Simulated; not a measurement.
# Li4As5K, PBE: a self-consistent calculation at fixed positions

Program: an electronic-structure code (development build), plane waves with its own PAW datasets. The system is an isolated atom, molecule or cluster in a periodic box.

## Input

Lengths are in Å, energies in eV and positions fractional. Keys for the starting density, mixing and convergence are left out.

```yaml
crystal:
  lattice:
    - [16.936322, 0.0, 0.0]
    - [0.0, 16.068039, 0.0]
    - [0.0, 0.0, 16.016134]
  atoms:
    - { symbol: Li, position: [0.643640391, 0.596545223, 0.581145589] }
    - { symbol: As, position: [0.602991844, 0.669591955, 0.44775163] }
    - { symbol: As, position: [0.523517738, 0.56042572, 0.668521167] }
    - { symbol: Li, position: [0.686531143, 0.54116168, 0.419322868] }
    - { symbol: Li, position: [0.646817868, 0.372991685, 0.468123414] }
    - { symbol: K, position: [0.498116886, 0.51234257, 0.476251903] }
    - { symbol: As, position: [0.611869406, 0.438610839, 0.331478833] }
    - { symbol: As, position: [0.313468857, 0.541220433, 0.406424564] }
    - { symbol: Li, position: [0.602493998, 0.433592112, 0.634674758] }
    - { symbol: As, position: [0.526804943, 0.330408045, 0.548103129] }
kpoints:
  mp_grid: { grid: [1, 1, 1], shift: [0.0, 0.0, 0.0] }
magnetization:
  spin_polarized: false
scf:
  occupations: { method: fermi_dirac, width: 0.0103 }
  lower_state_search: "off"
hamiltonian:
  pseudopotentials: { kind: paw }
  xc: pbe
basis:
  ecutwfc: 420
```

## Result

- Free energy: -26626.1031 eV per cell, -2662.6103 eV per atom (its zero depends on the PAW datasets)
- Energy extrapolated to zero smearing: -26626.0800 eV per cell
- Valence electrons: 96
- k-points at the start of the run: 1
- Spin: not polarised

Electrons near each atom are the smooth valence density's integral over a sphere (radii in Å: Li 1.40, As 1.40, K 1.40). The spheres may overlap, only waves up to 11 Å⁻¹ are summed, and the values aren't ionic charges.

| Atom | Electrons |
|---|---|
| Li 1 | 2.66 |
| As 2 | 13.67 |
| As 3 | 13.67 |
| Li 4 | 2.66 |
| Li 5 | 2.68 |
| K 6 | 7.89 |
| As 7 | 13.67 |
| As 8 | 13.50 |
| Li 9 | 2.68 |
| As 10 | 13.68 |

Long-wave Fourier components of the smooth valence density, as its integral over the cell times exp(-iG·r), in electrons:

| h k l | d, Å | Re | Im |
|---|---|---|---|
| 1 0 0 | 16.936 | -74.0 | 18.1 |
| 0 1 0 | 16.068 | -74.4 | 3.58 |
| 0 0 1 | 16.016 | -73.2 | -8.38 |
| 1 1 0 | 11.657 | 57.0 | -10.4 |
| 1 -1 0 | 11.657 | 55.1 | -10.3 |
| 1 0 1 | 11.637 | 56.5 | -13.0 |
| 1 0 -1 | 11.637 | 55.6 | -11.7 |
| 0 1 1 | 11.343 | 55.1 | 4.99 |
| 0 1 -1 | 11.343 | 53.9 | -10.8 |
| 1 1 1 | 9.425 | -38.7 | 2.47 |
| 1 1 -1 | 9.425 | -40.7 | 7.48 |
| 1 -1 1 | 9.425 | -40.8 | 8.97 |
| 1 -1 -1 | 9.425 | -41.5 | 3.46 |
| 2 0 0 | 8.468 | 29.3 | -35.9 |

This state isn't known to be the ground state.
